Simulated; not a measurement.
# SC3H4, a composed functional: a self-consistent calculation at fixed positions

Program: an electronic-structure code (development build), plane waves with its own PAW datasets. The system is an isolated atom, molecule or cluster in a periodic box.

## Input

Lengths are in Å, energies in eV and positions fractional. Keys for the starting density, mixing and convergence are left out.

```yaml
crystal:
  lattice:
    - [12.937427, 0.0, 0.0]
    - [0.0, 13.825723, 0.0]
    - [0.0, 0.0, 15.296121]
  atoms:
    - { symbol: S, position: [0.44116998, 0.596525805, 0.359709116] }
    - { symbol: C, position: [0.446646533, 0.574718999, 0.459551878] }
    - { symbol: C, position: [0.44463927, 0.551800905, 0.546206241] }
    - { symbol: C, position: [0.484395981, 0.452743557, 0.57044196] }
    - { symbol: H, position: [0.42528968, 0.602034999, 0.592645764] }
    - { symbol: H, position: [0.463483961, 0.436634392, 0.640290884] }
    - { symbol: H, position: [0.57471032, 0.452752437, 0.570944254] }
    - { symbol: H, position: [0.460305488, 0.397965001, 0.5322403] }
kpoints:
  mp_grid: { grid: [1, 1, 1], shift: [0, 0, 0] }
magnetization:
  spin_polarized: false
scf:
  occupations: { method: fermi_dirac }
hamiltonian:
  pseudopotentials: { kind: paw }
  xc:
    exchange: pbe
    correlation: pbe
    exx: { coeff: 0.22, omega: 0.302 }
basis:
  ecutwfc: 420
```

## Result

- Free energy: -1717.2659 eV per cell, -214.6582 eV per atom (its zero depends on the PAW datasets)
- Valence electrons: 22
- k-points at the start of the run: 1
- Spin: not polarised

Electrons near each atom are the smooth valence density's integral over a sphere (radii in Å: S 1.32, C 1.06, H 0.66). The spheres may overlap, only waves up to 11 Å⁻¹ are summed, and the values aren't ionic charges.

| Atom | Electrons |
|---|---|
| S 1 | 5.70 |
| C 2 | 4.30 |
| C 3 | 4.64 |
| C 4 | 4.62 |
| H 5 | 0.94 |
| H 6 | 0.84 |
| H 7 | 0.79 |
| H 8 | 0.99 |

Long-wave Fourier components of the smooth valence density, as its integral over the cell times exp(-iG·r), in electrons:

| h k l | d, Å | Re | Im |
|---|---|---|---|
| 0 0 1 | 15.296 | -18.1 | -0.84 |
| 0 1 0 | 13.826 | -19.0 | 4.52 |
| 1 0 0 | 12.937 | -20.1 | -5.50 |
| 0 1 1 | 10.257 | 19.0 | -3.12 |
| 0 1 -1 | 10.257 | 12.5 | -3.51 |
| 1 0 1 | 9.878 | 15.5 | 4.96 |
| 1 0 -1 | 9.878 | 17.6 | 3.85 |
| 1 1 0 | 9.447 | 19.5 | 0.72 |
| 1 -1 0 | 9.447 | 15.3 | 8.59 |
| 1 1 1 | 8.037 | -18.2 | -1.69 |
| 1 1 -1 | 8.037 | -14.0 | -0.06 |
| 1 -1 1 | 8.037 | -9.05 | -5.82 |
| 1 -1 -1 | 8.037 | -16.6 | -7.45 |
| 0 0 2 | 7.648 | 9.25 | -0.68 |

This state isn't known to be the ground state.
